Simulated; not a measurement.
# Se6Cl2B2Bi4, a composed functional: a self-consistent calculation at fixed positions

Program: an electronic-structure code (development build), plane waves with its own PAW datasets. The cell is a known structure type with other elements put in, then strained and with its atoms displaced. It was generated, and needn't be a real material.

## Input

Lengths are in Å, energies in eV and positions fractional. Keys for the starting density, mixing and convergence are left out.

```yaml
crystal:
  lattice:
    - [7.796001, 0.015614, 0.024771]
    - [0.008042, 3.942937, 0.034845]
    - [-2.631531, 0.086266, 10.513388]
  atoms:
    - { symbol: Se, position: [0.03341, 0.273529, 0.157319] }
    - { symbol: Se, position: [0.994411, 0.71993, 0.871682] }
    - { symbol: Se, position: [0.19929, 0.174706, 0.678179] }
    - { symbol: Se, position: [0.757356, 0.753452, 0.324913] }
    - { symbol: Cl, position: [0.585329, 0.25976, 0.918405] }
    - { symbol: Cl, position: [0.438832, 0.776766, 0.088925] }
    - { symbol: B, position: [0.011184, 0.226474, 0.387613] }
    - { symbol: B, position: [0.963043, 0.7798, 0.588372] }
    - { symbol: Se, position: [0.684377, 0.293753, 0.583735] }
    - { symbol: Se, position: [0.289614, 0.708208, 0.408216] }
    - { symbol: Bi, position: [0.55913, 0.181825, 0.309727] }
    - { symbol: Bi, position: [0.46479, 0.767048, 0.658209] }
    - { symbol: Bi, position: [0.220995, 0.294819, 0.939012] }
    - { symbol: Bi, position: [0.813979, 0.798662, 0.038574] }
kpoints:
  mp_grid: { grid: [3, 5, 2], shift: [0.5, 0.5, 0.5] }
magnetization:
  spin_polarized: false
scf:
  occupations: { method: fermi_dirac, width: 0.1046 }
  lower_state_search: "off"
hamiltonian:
  pseudopotentials: { kind: paw }
  xc: { exchange: pbe, correlation: none }
basis:
  ecutwfc: 420
```

## Result

- Free energy: -83987.2371 eV per cell, -5999.0884 eV per atom (its zero depends on the PAW datasets)
- Energy extrapolated to zero smearing: -83987.2282 eV per cell
- Valence electrons: 176
- k-points at the start of the run: 15
- Spin: not polarised

Electrons near each atom are the smooth valence density's integral over a sphere (radii in Å: Se 1.40, Cl 1.28, B 1.15, Bi 1.40). The spheres may overlap, only waves up to 11 Å⁻¹ are summed, and the values aren't ionic charges.

| Atom | Electrons |
|---|---|
| Se 1 | 15.05 |
| Se 2 | 15.29 |
| Se 3 | 15.04 |
| Se 4 | 15.35 |
| Cl 5 | 6.30 |
| Cl 6 | 6.29 |
| B 7 | 2.04 |
| B 8 | 2.03 |
| Se 9 | 14.95 |
| Se 10 | 14.87 |
| Bi 11 | 12.95 |
| Bi 12 | 12.76 |
| Bi 13 | 12.84 |
| Bi 14 | 12.84 |

Long-wave Fourier components of the smooth valence density, as its integral over the cell times exp(-iG·r), in electrons:

| h k l | d, Å | Re | Im |
|---|---|---|---|
| 0 0 1 | 10.521 | -0.21 | -2.31 |
| 1 0 0 | 7.569 | 1.43 | -0.35 |
| 1 0 -1 | 6.990 | 9.58 | -3.12 |
| 1 0 1 | 5.546 | 45.5 | -0.03 |
| 0 0 2 | 5.260 | 1.85 | 1.92 |
| 1 0 -2 | 4.906 | -1.31 | -1.33 |
| 0 1 0 | 3.942 | 1.57 | 2.03 |
| 1 0 2 | 3.903 | 2.73 | 4.48 |
| 2 0 -1 | 3.869 | 13.9 | 4.66 |
| 2 0 0 | 3.784 | -9.13 | -12.7 |
| 0 1 1 | 3.713 | 5.40 | -1.07 |
| 0 1 -1 | 3.671 | -7.92 | -0.42 |
| 1 0 -3 | 3.520 | -9.65 | 7.18 |
| 1 1 0 | 3.508 | -15.5 | 0.72 |

This state isn't known to be the ground state.
